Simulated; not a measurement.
# Rb2Au2Se2, r2SCAN: a self-consistent calculation at fixed positions

Program: an electronic-structure code (development build), plane waves with its own PAW datasets. The cell is a known structure type with other elements put in, at an estimated volume. It was generated, and needn't be a real material.

## Input

Lengths are in Å, energies in eV and positions fractional. Keys for the starting density, mixing and convergence are left out.

```yaml
crystal:
  lattice:
    - [3.324821, 4.140203, 0.0]
    - [3.324821, -4.140203, 0.0]
    - [0.0, 0.0, -6.877484]
  atoms:
    - { symbol: Rb, position: [0.373, 0.627, 0.75] }
    - { symbol: Rb, position: [0.627, 0.373, 0.25] }
    - { symbol: Au, position: [0.0, 0.0, 0.0] }
    - { symbol: Au, position: [0.0, 0.0, 0.5] }
    - { symbol: Se, position: [0.792, 0.208, 0.75] }
    - { symbol: Se, position: [0.208, 0.792, 0.25] }
kpoints:
  mp_grid: { grid: [4, 4, 3], shift: [0.5, 0.5, 0.5] }
magnetization:
  spin_polarized: false
scf:
  occupations: { method: fermi_dirac, width: 0.0149 }
  lower_state_search: "off"
hamiltonian:
  pseudopotentials: { kind: paw }
  xc: r2scan
basis:
  ecutwfc: 500
```

## Result

- Free energy: -43844.3912 eV per cell, -7307.3985 eV per atom (its zero depends on the PAW datasets)
- Energy extrapolated to zero smearing: -43844.3912 eV per cell
- Valence electrons: 88
- k-points at the start of the run: 12
- Spin: not polarised

Electrons near each atom are the smooth valence density's integral over a sphere (radii in Å: Rb 1.40, Au 1.40, Se 1.40). The spheres may overlap, only waves up to 11 Å⁻¹ are summed, and the values aren't ionic charges.

| Atom | Electrons |
|---|---|
| Rb 1 | 7.47 |
| Rb 2 | 7.47 |
| Au 3 | 17.91 |
| Au 4 | 17.91 |
| Se 5 | 15.21 |
| Se 6 | 15.21 |

Long-wave Fourier components of the smooth valence density, as its integral over the cell times exp(-iG·r), in electrons:

| h k l | d, Å | Re | Im |
|---|---|---|---|
| 0 1 0 | 5.185 | 30.1 | 0.00 |
| 1 0 0 | 5.185 | 30.1 | 0.00 |
| 1 -1 0 | 4.140 | 6.41 | 0.00 |
| 0 1 1 | 4.140 | 16.7 | 0.00 |
| 0 1 -1 | 4.140 | -16.7 | 0.00 |
| 1 0 1 | 4.140 | -16.7 | 0.00 |
| 1 0 -1 | 4.140 | 16.7 | 0.00 |
| 1 -1 1 | 3.547 | -22.1 | 0.00 |
| 1 -1 -1 | 3.547 | 22.1 | 0.00 |
| 0 0 2 | 3.439 | -7.45 | 0.00 |
| 1 1 0 | 3.325 | 57.7 | 0.00 |
| 0 1 2 | 2.866 | 22.6 | 0.00 |
| 0 1 -2 | 2.866 | 22.6 | 0.00 |
| 1 0 2 | 2.866 | 22.6 | 0.00 |

This state isn't known to be the ground state.
